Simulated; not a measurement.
# CdH, HSE06: a self-consistent calculation at fixed positions

Program: an electronic-structure code (development build), plane waves with its own PAW datasets. The cell is a known structure type with other elements put in, at an estimated volume. It was generated, and needn't be a real material.

## Input

Lengths are in Å, energies in eV and positions fractional. Keys for the starting density, mixing and convergence are left out.

```yaml
crystal:
  lattice:
    - [0.0, 2.505213, 2.505213]
    - [2.505213, 0.0, 2.505213]
    - [2.505213, 2.505213, 0.0]
  atoms:
    - { symbol: Cd, position: [0.0, 0.0, 0.0] }
    - { symbol: H, position: [0.5, 0.5, 0.5] }
kpoints:
  mp_grid: { grid: [4, 4, 4], shift: [0, 0, 0] }
magnetization:
  spin_polarized: false
scf:
  occupations: { method: gaussian, width: 0.2269 }
hamiltonian:
  pseudopotentials: { kind: paw }
  xc: hse06
basis:
  ecutwfc: 420
```

## Result

The hybrid ran on the mesh above. Its free energy and density were then corrected to a 6×6×6 mesh, by adding the change that a PBE run showed between the two meshes.

- Free energy: -8272.6880 eV per cell, -4136.3440 eV per atom (its zero depends on the PAW datasets)
- Valence electrons: 21
- k-points at the start of the run: 8
- Spin: not polarised

Electrons near each atom are the smooth valence density's integral over a sphere (radii in Å: Cd 1.40, H 0.66). The spheres may overlap, only waves up to 11 Å⁻¹ are summed, and the values aren't ionic charges.

| Atom | Electrons |
|---|---|
| Cd 1 | 18.56 |
| H 2 | 0.52 |

Long-wave Fourier components of the smooth valence density, as its integral over the cell times exp(-iG·r), in electrons:

| h k l | d, Å | Re | Im |
|---|---|---|---|
| 0 0 1 | 2.893 | 12.5 | 0.00 |
| 0 1 0 | 2.893 | 12.5 | 0.00 |
| 1 0 0 | 2.893 | 12.5 | 0.00 |
| 1 1 1 | 2.893 | 12.5 | 0.00 |
| 0 1 1 | 2.505 | 12.3 | 0.00 |
| 1 0 1 | 2.505 | 12.3 | 0.00 |
| 1 1 0 | 2.505 | 12.3 | 0.00 |
| 0 1 -1 | 1.772 | 8.17 | 0.00 |
| 1 0 -1 | 1.772 | 8.17 | 0.00 |
| 1 1 2 | 1.772 | 8.17 | 0.00 |
| 1 2 1 | 1.772 | 8.17 | 0.00 |
| 1 -1 0 | 1.772 | 8.17 | 0.00 |
| 2 1 1 | 1.772 | 8.17 | 0.00 |
| 0 1 2 | 1.511 | 5.80 | 0.00 |

This state isn't known to be the ground state.
